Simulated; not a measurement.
# NiCl2, PBEsol +U with spin-orbit coupling: a self-consistent calculation at fixed positions

Program: an electronic-structure code (development build), plane waves with its own PAW datasets. The cell is a known structure type with other elements put in, then strained and with its atoms displaced. It was generated, and needn't be a real material.

## Input

Lengths are in Å, energies in eV and positions fractional. Keys for the starting density, mixing and convergence are left out.

```yaml
crystal:
  lattice:
    - [1.686923, 3.135251, 0.007853]
    - [-1.613448, 3.09283, 0.064794]
    - [-0.09562, 0.070434, 5.770671]
  atoms:
    - { symbol: Ni, position: [0.002586, 0.988616, 0.00838], spin: 2, spin_axis: [0.47382, 0.88062, 0.00221] }
    - { symbol: Cl, position: [0.323157, 0.349588, 0.244417] }
    - { symbol: Cl, position: [0.654745, 0.680019, 0.75187] }
kpoints:
  mp_grid: { grid: [6, 6, 3], shift: [0.0, 0.5, 0.0] }
magnetization:
  noncollinear: true
  spin_orbit: true
scf:
  occupations: { method: fermi_dirac, width: 0.1428 }
hamiltonian:
  pseudopotentials: { kind: paw_fr }
  xc: pbesol
  hubbard:
    projectors: all-electron-ortho-atomic
    sites: [{ species: Ni, l: d, u: 7.2, j: 0.57 }]
basis:
  ecutwfc: 420
```

## Result

- Free energy: -7927.3798 eV per cell, -2642.4599 eV per atom (its zero depends on the PAW datasets)
- Energy extrapolated to zero smearing: -7927.3798 eV per cell
- Valence electrons: 32
- k-points at the start of the run: 108
- Spin: spinor wavefunctions
- Total spin moment of the cell: about (0.1, 1.6, 1.1) μB

Electrons near each atom are the smooth valence density's integral over a sphere (radii in Å: Ni 1.38, Cl 1.28). The spheres may overlap, only waves up to 11 Å⁻¹ are summed, and the values aren't ionic charges. The spin moments are the program's own, under a smooth weight round each atom that overlaps its neighbours', so an atom can show some of a neighbour's spin and they needn't add up to the total.

| Atom | Electrons | Spin moment (x, y, z), μB |
|---|---|---|
| Ni 1 | 17.20 | 0.06, 1.37, 0.90 |
| Cl 2 | 6.27 | 0.01, 0.11, 0.07 |
| Cl 3 | 6.22 | 0.00, 0.10, 0.07 |

Eigenvalues of the Hubbard occupation matrices (spin and orbital together):

- Ni 1 3d: 0.12 0.19 1.00 1.00 1.00 1.00 1.00 1.00 1.00 1.00

Long-wave Fourier components of the smooth valence density, as its integral over the cell times exp(-iG·r), in electrons:

| h k l | d, Å | Re | Im |
|---|---|---|---|
| 0 0 1 | 5.767 | 16.6 | -0.83 |
| 1 1 0 | 3.113 | 10.0 | 0.84 |
| 1 0 0 | 2.945 | 9.86 | -0.46 |
| 0 1 0 | 2.884 | 9.76 | 1.25 |
| 0 0 2 | 2.883 | 6.54 | -1.55 |
| 1 1 1 | 2.768 | 18.2 | -0.03 |
| 1 1 -1 | 2.712 | 7.35 | 1.57 |
| 1 0 -1 | 2.643 | 17.3 | 0.73 |
| 0 1 1 | 2.623 | 7.63 | 0.65 |
| 1 0 1 | 2.603 | 7.59 | -1.26 |
| 0 1 -1 | 2.538 | 16.6 | 1.06 |
| 1 1 2 | 2.142 | 12.9 | -0.56 |
| 1 1 -2 | 2.090 | 12.0 | 1.67 |
| 0 1 2 | 2.083 | 12.2 | -0.46 |

This state isn't known to be the ground state.
